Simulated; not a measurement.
# F8P4N4, PBE: a self-consistent calculation at fixed positions

Program: an electronic-structure code (development build), plane waves with its own PAW datasets. The cell is strained, with displaced atoms. It was generated, and needn't be a real material.

## Input

Lengths are in Å, energies in eV and positions fractional. Keys for the starting density, mixing and convergence are left out.

```yaml
crystal:
  lattice:
    - [4.351956, 2.647847, -0.057692]
    - [4.468607, -2.732036, -4.952487]
    - [-4.329389, 2.715627, -4.818939]
  atoms:
    - { symbol: F, position: [0.415837, 0.885554, 0.055728] }
    - { symbol: F, position: [0.423262, 0.382417, 0.54635] }
    - { symbol: F, position: [0.571076, 0.304674, 0.125465] }
    - { symbol: F, position: [0.575907, 0.797083, 0.625803] }
    - { symbol: F, position: [0.175987, 0.750711, 0.176231] }
    - { symbol: F, position: [0.169869, 0.255172, 0.674033] }
    - { symbol: F, position: [0.830895, 0.428415, 0.00497] }
    - { symbol: F, position: [0.824611, 0.929377, 0.505269] }
    - { symbol: P, position: [0.127689, 0.933362, 0.069569] }
    - { symbol: P, position: [0.131382, 0.433302, 0.56532] }
    - { symbol: P, position: [0.861901, 0.320576, 0.189645] }
    - { symbol: P, position: [0.862885, 0.811175, 0.689419] }
    - { symbol: "N", position: [0.9089, 0.448621, 0.349009] }
    - { symbol: "N", position: [0.901105, 0.94675, 0.855521] }
    - { symbol: "N", position: [0.080655, 0.104142, 0.19028] }
    - { symbol: "N", position: [0.084877, 0.604521, 0.695202] }
kpoints:
  mp_grid: { grid: [4, 3, 3], shift: [0.5, 0.0, 0.0] }
magnetization:
  spin_polarized: false
scf:
  occupations: { method: fermi_dirac }
  lower_state_search: "off"
hamiltonian:
  pseudopotentials: { kind: paw }
  xc: pbe
basis:
  ecutwfc: 420
```

## Result

- Free energy: -11027.7080 eV per cell, -689.2318 eV per atom (its zero depends on the PAW datasets)
- Energy extrapolated to zero smearing: -11027.7080 eV per cell
- Valence electrons: 96
- k-points at the start of the run: 18
- Spin: not polarised

Electrons near each atom are the smooth valence density's integral over a sphere (radii in Å: F 0.96, P 1.39, N 1.02). The spheres may overlap, only waves up to 11 Å⁻¹ are summed, and the values aren't ionic charges.

| Atom | Electrons |
|---|---|
| F 1 | 6.97 |
| F 2 | 6.93 |
| F 3 | 6.94 |
| F 4 | 6.96 |
| F 5 | 6.93 |
| F 6 | 6.92 |
| F 7 | 6.91 |
| F 8 | 6.89 |
| P 9 | 11.38 |
| P 10 | 10.97 |
| P 11 | 11.03 |
| P 12 | 10.96 |
| N 13 | 5.68 |
| N 14 | 5.59 |
| N 15 | 5.63 |
| N 16 | 5.63 |

Long-wave Fourier components of the smooth valence density, as its integral over the cell times exp(-iG·r), in electrons:

| h k l | d, Å | Re | Im |
|---|---|---|---|
| 0 1 0 | 6.767 | -0.54 | 0.13 |
| 0 0 1 | 6.649 | 0.09 | -0.57 |
| 0 1 1 | 4.884 | 0.19 | -0.11 |
| 0 1 -1 | 4.613 | 12.3 | -0.35 |
| 1 1 0 | 4.556 | -0.12 | 0.04 |
| 1 0 0 | 4.542 | 12.1 | 0.29 |
| 1 0 -1 | 4.470 | 0.98 | -0.42 |
| 1 1 -1 | 4.374 | 27.9 | 0.76 |
| 0 2 0 | 3.383 | -3.89 | 30.3 |
| 1 1 1 | 3.347 | 4.93 | -30.4 |
| 0 0 2 | 3.325 | 5.43 | -31.0 |
| 1 -1 -1 | 3.306 | -4.92 | -31.1 |
| 1 2 0 | 3.305 | 0.50 | -0.08 |
| 1 0 1 | 3.295 | -0.09 | 0.03 |

This state isn't known to be the ground state.
